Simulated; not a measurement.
# TeIBi, PBE: a self-consistent calculation at fixed positions

Program: an electronic-structure code (development build), plane waves with its own PAW datasets. The cell matches entry 1523008 of the Crystallography Open Database, at 0.997 times its volume per atom.

## Input

Lengths are in Å, energies in eV and positions fractional. Keys for the starting density, mixing and convergence are left out.

```yaml
crystal:
  lattice:
    - [4.341985, 0.0, 0.0]
    - [-2.170993, 3.760273, 0.0]
    - [0.0, 0.0, 6.828686]
  atoms:
    - { symbol: Te, position: [0.6667, 0.3333, 0.4227] }
    - { symbol: I, position: [0.3333, 0.6667, 0.7214] }
    - { symbol: Bi, position: [0.0, 0.0, 0.0] }
kpoints:
  mp_grid: { grid: [5, 5, 3], shift: [0.0, 0.0, 0.0] }
magnetization:
  spin_polarized: false
scf:
  occupations: { method: fermi_dirac }
  lower_state_search: "off"
hamiltonian:
  pseudopotentials: { kind: paw }
  xc: pbe
basis:
  ecutwfc: 420
```

## Result

- Free energy: -26888.2289 eV per cell, -8962.7430 eV per atom (its zero depends on the PAW datasets)
- Energy extrapolated to zero smearing: -26888.1984 eV per cell
- Valence electrons: 48
- k-points at the start of the run: 24
- Spin: not polarised

Electrons near each atom are the smooth valence density's integral over a sphere (radii in Å: Te 1.40, I 1.40, Bi 1.40). The spheres may overlap, only waves up to 11 Å⁻¹ are summed, and the values aren't ionic charges.

| Atom | Electrons |
|---|---|
| Te 1 | 13.96 |
| I 2 | 14.99 |
| Bi 3 | 12.63 |

Long-wave Fourier components of the smooth valence density, as its integral over the cell times exp(-iG·r), in electrons:

| h k l | d, Å | Re | Im |
|---|---|---|---|
| 0 0 1 | 6.829 | -2.40 | 8.10 |
| 0 1 0 | 3.760 | -1.86 | 0.67 |
| 1 0 0 | 3.760 | -1.86 | -0.67 |
| 1 -1 0 | 3.760 | -1.88 | 0.67 |
| 0 0 2 | 3.414 | 4.31 | 4.80 |
| 0 1 1 | 3.294 | 0.68 | 3.11 |
| 0 1 -1 | 3.294 | 27.3 | 9.05 |
| 1 0 1 | 3.294 | 27.3 | -9.05 |
| 1 0 -1 | 3.294 | 0.68 | -3.11 |
| 1 -1 1 | 3.294 | 0.69 | 3.11 |
| 1 -1 -1 | 3.294 | 27.3 | 9.05 |
| 0 1 2 | 2.528 | 16.4 | -12.6 |
| 0 1 -2 | 2.528 | -0.03 | -9.09 |
| 1 0 2 | 2.528 | -0.03 | 9.09 |

This state isn't known to be the ground state.
